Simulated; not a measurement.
# Cs2Hf2Zn2In6, r2SCAN: a self-consistent calculation at fixed positions

Program: an electronic-structure code (development build), plane waves with its own PAW datasets. The cell is a known structure type with other elements put in, then strained and with its atoms displaced. It was generated, and needn't be a real material.

## Input

Lengths are in Å, energies in eV and positions fractional. Keys for the starting density, mixing and convergence are left out.

```yaml
crystal:
  lattice:
    - [4.089725, -0.003825, 0.012695]
    - [2.052125, -7.753455, 0.013295]
    - [-0.033659, 0.009701, -10.805159]
  atoms:
    - { symbol: Cs, position: [0.72951, 0.512029, 0.74228] }
    - { symbol: Cs, position: [0.225209, 0.501237, 0.243757] }
    - { symbol: Hf, position: [0.010345, 0.986667, 0.992377] }
    - { symbol: Hf, position: [0.025537, 0.992526, 0.49841] }
    - { symbol: Zn, position: [0.471763, 0.086656, 0.748491] }
    - { symbol: Zn, position: [0.518669, 0.933181, 0.258143] }
    - { symbol: In, position: [0.399694, 0.25403, 0.941156] }
    - { symbol: In, position: [0.61244, 0.74262, 0.444827] }
    - { symbol: In, position: [0.656337, 0.739899, 0.054999] }
    - { symbol: In, position: [0.373622, 0.243203, 0.538349] }
    - { symbol: In, position: [0.065572, 0.879679, 0.754692] }
    - { symbol: In, position: [0.939694, 0.116839, 0.248099] }
kpoints:
  mp_grid: { grid: [5, 3, 2], shift: [0.0, 0.0, 0.0] }
magnetization:
  spin_polarized: false
scf:
  occupations: { method: fermi_dirac }
  lower_state_search: "off"
hamiltonian:
  pseudopotentials: { kind: paw }
  xc: r2scan
basis:
  ecutwfc: 500
```

## Result

- Free energy: -83155.4642 eV per cell, -6929.6220 eV per atom (its zero depends on the PAW datasets)
- Energy extrapolated to zero smearing: -83155.2974 eV per cell
- Valence electrons: 172
- k-points at the start of the run: 16
- Spin: not polarised

Electrons near each atom are the smooth valence density's integral over a sphere (radii in Å: Cs 1.40, Hf 1.40, Zn 1.40, In 1.40). The spheres may overlap, only waves up to 11 Å⁻¹ are summed, and the values aren't ionic charges.

| Atom | Electrons |
|---|---|
| Cs 1 | 6.72 |
| Cs 2 | 6.73 |
| Hf 3 | 23.92 |
| Hf 4 | 23.93 |
| Zn 5 | 11.42 |
| Zn 6 | 11.47 |
| In 7 | 11.55 |
| In 8 | 11.59 |
| In 9 | 11.55 |
| In 10 | 11.56 |
| In 11 | 11.69 |
| In 12 | 11.66 |

Long-wave Fourier components of the smooth valence density, as its integral over the cell times exp(-iG·r), in electrons:

| h k l | d, Å | Re | Im |
|---|---|---|---|
| 0 0 1 | 10.805 | -0.77 | -0.01 |
| 0 1 0 | 7.752 | 69.7 | 2.72 |
| 0 1 -1 | 6.304 | -9.86 | 0.68 |
| 0 1 1 | 6.293 | 7.47 | 1.77 |
| 0 0 2 | 5.402 | 24.3 | 5.09 |
| 0 1 -2 | 4.436 | 18.7 | -1.65 |
| 0 1 2 | 4.428 | 20.3 | 6.57 |
| 1 1 0 | 3.956 | 14.0 | -0.56 |
| 1 0 0 | 3.953 | 12.2 | -3.75 |
| 0 2 0 | 3.876 | 24.0 | 0.85 |
| 1 1 -1 | 3.723 | 13.2 | 3.09 |
| 1 0 -1 | 3.719 | -6.84 | 4.80 |
| 1 1 1 | 3.707 | -11.0 | 8.40 |
| 1 0 1 | 3.705 | 11.3 | 3.61 |

This state isn't known to be the ground state.
